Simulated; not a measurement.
# Sn2Mg4, PBE: a self-consistent calculation at fixed positions

Program: an electronic-structure code (development build), plane waves with its own PAW datasets. The cell is disordered. It was generated, and needn't be a real material.

## Input

Lengths are in Å, energies in eV and positions fractional. Keys for the starting density, mixing and convergence are left out.

```yaml
crystal:
  lattice:
    - [4.875176, -0.337082, -0.044181]
    - [-0.263997, 3.70187, -0.166425]
    - [-0.480678, -0.109039, 4.328087]
  atoms:
    - { symbol: Sn, position: [0.788864, 0.294592, 0.10113] }
    - { symbol: Sn, position: [0.065481, 0.780994, 0.924787] }
    - { symbol: Mg, position: [0.315318, 0.345386, 0.123094] }
    - { symbol: Mg, position: [0.577593, 0.715957, 0.814951] }
    - { symbol: Mg, position: [0.863259, 0.841159, 0.422914] }
    - { symbol: Mg, position: [0.321813, 0.143054, 0.604819] }
kpoints:
  mp_grid: { grid: [4, 5, 4], shift: [0.0, 0.5, 0.5] }
magnetization:
  spin_polarized: false
scf:
  occupations: { method: fermi_dirac }
  lower_state_search: "off"
hamiltonian:
  pseudopotentials: { kind: paw }
  xc: pbe
basis:
  ecutwfc: 420
```

## Result

- Free energy: -19724.4642 eV per cell, -3287.4107 eV per atom (its zero depends on the PAW datasets)
- Energy extrapolated to zero smearing: -19724.4262 eV per cell
- Valence electrons: 68
- k-points at the start of the run: 40
- Spin: not polarised

Electrons near each atom are the smooth valence density's integral over a sphere (radii in Å: Sn 1.40, Mg 1.40). The spheres may overlap, only waves up to 11 Å⁻¹ are summed, and the values aren't ionic charges.

| Atom | Electrons |
|---|---|
| Sn 1 | 13.41 |
| Sn 2 | 13.53 |
| Mg 3 | 10.30 |
| Mg 4 | 10.28 |
| Mg 5 | 10.21 |
| Mg 6 | 9.91 |

Long-wave Fourier components of the smooth valence density, as its integral over the cell times exp(-iG·r), in electrons:

| h k l | d, Å | Re | Im |
|---|---|---|---|
| 1 0 0 | 4.800 | 3.66 | 1.26 |
| 0 0 1 | 4.312 | 13.1 | 1.57 |
| 0 1 0 | 3.667 | 2.21 | 1.85 |
| 1 0 -1 | 3.433 | -3.10 | 6.45 |
| 1 -1 0 | 3.147 | 11.9 | -9.29 |
| 1 0 1 | 3.022 | 7.17 | -5.21 |
| 0 1 -1 | 2.910 | 1.71 | -5.81 |
| 1 1 0 | 2.726 | -3.20 | 6.66 |
| 0 1 1 | 2.690 | -21.8 | 2.58 |
| 1 -1 -1 | 2.561 | -11.1 | 0.39 |
| 1 -1 1 | 2.523 | -6.08 | 3.60 |
| 1 1 -1 | 2.454 | 2.87 | 3.24 |
| 2 0 0 | 2.400 | -6.99 | 8.89 |
| 2 0 -1 | 2.221 | -9.73 | -18.6 |

This state isn't known to be the ground state.
